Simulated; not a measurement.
# Ru2C2O6, PBE: a self-consistent calculation at fixed positions

Program: an electronic-structure code (development build), plane waves with its own PAW datasets. The cell is a known structure type with other elements put in, at an estimated volume. It was generated, and needn't be a real material.

## Input

Lengths are in Å, energies in eV and positions fractional. Keys for the starting density, mixing and convergence are left out.

```yaml
crystal:
  lattice:
    - [4.724687, 0.0, 0.0]
    - [-2.362344, 4.0917, 0.0]
    - [-2.362344, 1.363896, 5.032006]
  atoms:
    - { symbol: Ru, position: [0.0, 0.0, 0.0] }
    - { symbol: Ru, position: [0.5, 0.5, 0.5] }
    - { symbol: C, position: [0.25, 0.75, 0.75] }
    - { symbol: C, position: [0.75, 0.25, 0.25] }
    - { symbol: O, position: [0.9701, 0.4701, 0.75] }
    - { symbol: O, position: [0.5299, 0.75, 0.75] }
    - { symbol: O, position: [0.25, 0.0299, 0.75] }
    - { symbol: O, position: [0.0299, 0.5299, 0.25] }
    - { symbol: O, position: [0.4701, 0.25, 0.25] }
    - { symbol: O, position: [0.75, 0.9701, 0.25] }
kpoints:
  mp_grid: { grid: [5, 5, 4], shift: [0.0, 0.0, 0.5] }
magnetization:
  spin_polarized: false
scf:
  occupations: { method: methfessel_paxton, width: 0.1207 }
  lower_state_search: "off"
hamiltonian:
  pseudopotentials: { kind: paw }
  xc: pbe
basis:
  ecutwfc: 420
```

## Result

- Free energy: -15657.1228 eV per cell, -1565.7123 eV per atom (its zero depends on the PAW datasets)
- Energy extrapolated to zero smearing: -15657.1228 eV per cell
- Valence electrons: 76
- k-points at the start of the run: 30
- Spin: not polarised

Electrons near each atom are the smooth valence density's integral over a sphere (radii in Å: Ru 1.40, C 1.06, O 0.95). The spheres may overlap, only waves up to 11 Å⁻¹ are summed, and the values aren't ionic charges.

| Atom | Electrons |
|---|---|
| Ru 1 | 15.18 |
| Ru 2 | 15.18 |
| C 3 | 5.56 |
| C 4 | 5.56 |
| O 5 | 5.91 |
| O 6 | 5.91 |
| O 7 | 5.91 |
| O 8 | 5.91 |
| O 9 | 5.91 |
| O 10 | 5.91 |

Long-wave Fourier components of the smooth valence density, as its integral over the cell times exp(-iG·r), in electrons:

| h k l | d, Å | Re | Im |
|---|---|---|---|
| 0 1 1 | 3.597 | 11.2 | 0.00 |
| 1 0 -1 | 3.597 | 11.2 | 0.00 |
| 1 -1 0 | 3.597 | 11.2 | 0.00 |
| 0 1 -1 | 2.774 | 26.8 | 0.00 |
| 1 0 1 | 2.774 | 26.8 | 0.00 |
| 1 -1 -2 | 2.774 | 26.8 | 0.00 |
| 0 0 2 | 2.516 | -10.2 | 0.00 |
| 1 -2 -1 | 2.362 | 8.32 | 0.00 |
| 1 1 0 | 2.362 | 8.32 | 0.00 |
| 2 -1 -1 | 2.362 | 8.32 | 0.00 |
| 1 -2 0 | 2.138 | 15.1 | 0.00 |
| 1 -2 -2 | 2.138 | -15.1 | 0.00 |
| 2 -1 0 | 2.138 | -15.1 | 0.00 |
| 2 -1 -2 | 2.138 | 15.1 | 0.00 |

This state isn't known to be the ground state.
